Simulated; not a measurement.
# Se2Rh2, PBEsol with spin-orbit coupling: a self-consistent calculation at fixed positions

Program: an electronic-structure code (development build), plane waves with its own PAW datasets. The cell is strained, with displaced atoms. It was generated, and needn't be a real material.

## Input

Lengths are in Å, energies in eV and positions fractional. Keys for the starting density, mixing and convergence are left out.

```yaml
crystal:
  lattice:
    - [1.805047, 3.336884, 0.036856]
    - [-1.790761, 3.328636, 0.131974]
    - [-0.144111, 0.14768, 5.553283]
  atoms:
    - { symbol: Se, position: [0.443084, 0.226156, 0.26399] }
    - { symbol: Se, position: [0.704629, 0.599661, 0.746202] }
    - { symbol: Rh, position: [0.985148, 0.000899, 0.000492], spin: 1, spin_axis: [-0.02593, 0.02657, 0.99931] }
    - { symbol: Rh, position: [0.971952, 0.006481, 0.493179], spin: 1, spin_axis: [-0.02593, 0.02657, 0.99931] }
kpoints:
  mp_grid: { grid: [6, 6, 3], shift: [0.0, 0.5, 0.0] }
magnetization:
  noncollinear: true
  spin_orbit: true
scf:
  occupations: { method: methfessel_paxton, width: 0.0245 }
hamiltonian:
  pseudopotentials: { kind: paw_fr }
  xc: pbesol
basis:
  ecutwfc: 420
```

## Result

- Free energy: -23529.5524 eV per cell, -5882.3881 eV per atom (its zero depends on the PAW datasets)
- Energy extrapolated to zero smearing: -23529.5524 eV per cell
- Valence electrons: 66
- k-points at the start of the run: 108
- Spin: spinor wavefunctions, with every site's spin moment under 0.01 μB

Electrons near each atom are the smooth valence density's integral over a sphere (radii in Å: Se 1.40, Rh 1.40). The spheres may overlap, only waves up to 11 Å⁻¹ are summed, and the values aren't ionic charges.

| Atom | Electrons |
|---|---|
| Se 1 | 15.63 |
| Se 2 | 15.32 |
| Rh 3 | 16.51 |
| Rh 4 | 16.71 |

Long-wave Fourier components of the smooth valence density, as its integral over the cell times exp(-iG·r), in electrons:

| h k l | d, Å | Re | Im |
|---|---|---|---|
| 0 0 1 | 5.542 | -1.54 | -0.63 |
| 1 1 0 | 3.329 | 13.6 | 1.82 |
| 1 0 0 | 3.170 | 8.49 | 9.93 |
| 0 1 0 | 3.153 | 14.9 | -5.08 |
| 1 1 1 | 2.922 | 19.9 | 0.00 |
| 0 1 1 | 2.828 | -16.3 | -9.35 |
| 1 1 -1 | 2.791 | -18.1 | -2.12 |
| 1 0 -1 | 2.778 | 14.4 | -6.98 |
| 0 0 2 | 2.771 | -0.36 | 2.12 |
| 1 0 1 | 2.726 | -12.1 | 5.41 |
| 0 1 -1 | 2.661 | 15.7 | 11.0 |
| 1 1 2 | 2.187 | 20.2 | 2.43 |
| 0 1 2 | 2.159 | 22.2 | 3.99 |
| 1 0 -2 | 2.109 | 23.4 | -2.33 |

This state isn't known to be the ground state.
